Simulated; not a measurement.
# Bi2Te2Se, a composed functional: a self-consistent calculation at fixed positions

Program: an electronic-structure code (development build), plane waves with its own PAW datasets. The cell is a known structure type with other elements put in, at an estimated volume. It was generated, and needn't be a real material.

## Input

Lengths are in Å, energies in eV and positions fractional. Keys for the starting density, mixing and convergence are left out.

```yaml
crystal:
  lattice:
    - [0.901654, -4.211218, 0.0]
    - [0.901654, -2.009082, -3.701079]
    - [9.383527, 4.211218, 0.0]
  atoms:
    - { symbol: Bi, position: [0.784, 0.608, 0.176] }
    - { symbol: Bi, position: [0.216, 0.392, 0.824] }
    - { symbol: Te, position: [0.576, 0.212, 0.364] }
    - { symbol: Te, position: [0.424, 0.788, 0.636] }
    - { symbol: Se, position: [0.0, 0.0, 0.0] }
kpoints:
  mp_grid: { grid: [5, 5, 2], shift: [0.5, 0.0, 0.5] }
magnetization:
  spin_polarized: false
scf:
  occupations: { method: methfessel_paxton, width: 0.2989 }
  lower_state_search: "off"
hamiltonian:
  pseudopotentials: { kind: paw }
  xc: { exchange: r2scan, correlation: pbesol }
basis:
  ecutwfc: 500
```

## Result

- Free energy: -44345.9800 eV per cell, -8869.1960 eV per atom (its zero depends on the PAW datasets)
- Energy extrapolated to zero smearing: -44345.9803 eV per cell
- Valence electrons: 78
- k-points at the start of the run: 15
- Spin: not polarised

Electrons near each atom are the smooth valence density's integral over a sphere (radii in Å: Bi 1.40, Te 1.40, Se 1.40). The spheres may overlap, only waves up to 11 Å⁻¹ are summed, and the values aren't ionic charges.

| Atom | Electrons |
|---|---|
| Bi 1 | 12.62 |
| Bi 2 | 12.62 |
| Te 3 | 14.04 |
| Te 4 | 14.04 |
| Se 5 | 15.05 |

Long-wave Fourier components of the smooth valence density, as its integral over the cell times exp(-iG·r), in electrons:

| h k l | d, Å | Re | Im |
|---|---|---|---|
| 0 0 1 | 9.980 | 7.99 | 0.00 |
| 0 0 2 | 4.990 | -3.50 | 0.00 |
| 0 1 0 | 3.701 | 2.72 | 0.00 |
| 1 1 0 | 3.701 | 2.72 | 0.00 |
| 1 0 -1 | 3.701 | 2.72 | 0.00 |
| 1 1 -1 | 3.619 | -3.17 | 0.00 |
| 0 1 1 | 3.619 | -3.17 | 0.00 |
| 1 0 0 | 3.619 | -3.17 | 0.00 |
| 1 1 1 | 3.338 | 7.70 | 0.00 |
| 0 1 -1 | 3.338 | 7.70 | 0.00 |
| 1 0 -2 | 3.338 | 7.70 | 0.00 |
| 0 0 3 | 3.327 | 11.7 | 0.00 |
| 1 1 -2 | 3.166 | 45.6 | 0.00 |
| 0 1 2 | 3.166 | 45.6 | 0.00 |

This state isn't known to be the ground state.
